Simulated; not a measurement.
# Ga3Mg3Ce3, PBE: a self-consistent calculation at fixed positions

Program: an electronic-structure code (development build), plane waves with its own PAW datasets. The cell matches entry 4002634 of the Crystallography Open Database, at 1.011 times its volume per atom.

## Input

Lengths are in Å, energies in eV and positions fractional. Keys for the starting density, mixing and convergence are left out.

```yaml
crystal:
  lattice:
    - [3.777661, 6.543098, 0.0]
    - [-3.777661, 6.543098, 0.0]
    - [0.0, 0.0, 4.565113]
  atoms:
    - { symbol: Ga, position: [0.0, 0.0, 0.0] }
    - { symbol: Ga, position: [0.3333, 0.3334, 0.5] }
    - { symbol: Ga, position: [0.6667, 0.6666, 0.5] }
    - { symbol: Mg, position: [0.7572, 0.2428, 0.5] }
    - { symbol: Mg, position: [0.2428, 0.0, 0.5] }
    - { symbol: Mg, position: [0.0, 0.7572, 0.5] }
    - { symbol: Ce, position: [0.4224, 0.5776, 0.0] }
    - { symbol: Ce, position: [0.5776, 0.0, 0.0] }
    - { symbol: Ce, position: [0.0, 0.4224, 0.0] }
kpoints:
  mp_grid: { grid: [3, 3, 4], shift: [0.0, 0.0, 0.0] }
magnetization:
  spin_polarized: false
scf:
  occupations: { method: fermi_dirac }
  lower_state_search: "off"
hamiltonian:
  pseudopotentials: { kind: paw }
  xc: pbe
basis:
  ecutwfc: 420
```

## Result

- Free energy: -36850.7502 eV per cell, -4094.5278 eV per atom (its zero depends on the PAW datasets)
- Energy extrapolated to zero smearing: -36850.3410 eV per cell
- Valence electrons: 105
- k-points at the start of the run: 12
- Spin: not polarised

Electrons near each atom are the smooth valence density's integral over a sphere (radii in Å: Ga 1.40, Mg 1.40, Ce 1.40). The spheres may overlap, only waves up to 11 Å⁻¹ are summed, and the values aren't ionic charges.

| Atom | Electrons |
|---|---|
| Ga 1 | 12.03 |
| Ga 2 | 12.06 |
| Ga 3 | 12.06 |
| Mg 4 | 8.94 |
| Mg 5 | 8.94 |
| Mg 6 | 8.94 |
| Ce 7 | 9.31 |
| Ce 8 | 9.31 |
| Ce 9 | 9.31 |

Long-wave Fourier components of the smooth valence density, as its integral over the cell times exp(-iG·r), in electrons:

| h k l | d, Å | Re | Im |
|---|---|---|---|
| 0 1 0 | 6.543 | 2.51 | 0.00 |
| 1 0 0 | 6.543 | 2.52 | 0.00 |
| 1 1 0 | 6.543 | 2.52 | 0.00 |
| 0 0 1 | 4.565 | -13.1 | 0.00 |
| 1 2 0 | 3.778 | 16.1 | -3.74 |
| 1 -1 0 | 3.778 | 16.1 | -3.74 |
| 2 1 0 | 3.778 | 16.1 | 3.74 |
| 0 1 1 | 3.744 | 7.09 | 0.00 |
| 0 1 -1 | 3.744 | 7.09 | 0.00 |
| 1 0 1 | 3.744 | 7.08 | 0.00 |
| 1 0 -1 | 3.744 | 7.08 | 0.00 |
| 1 1 1 | 3.744 | 7.08 | 0.00 |
| 1 1 -1 | 3.744 | 7.08 | 0.00 |
| 0 2 0 | 3.272 | 3.65 | 0.00 |

This state isn't known to be the ground state.
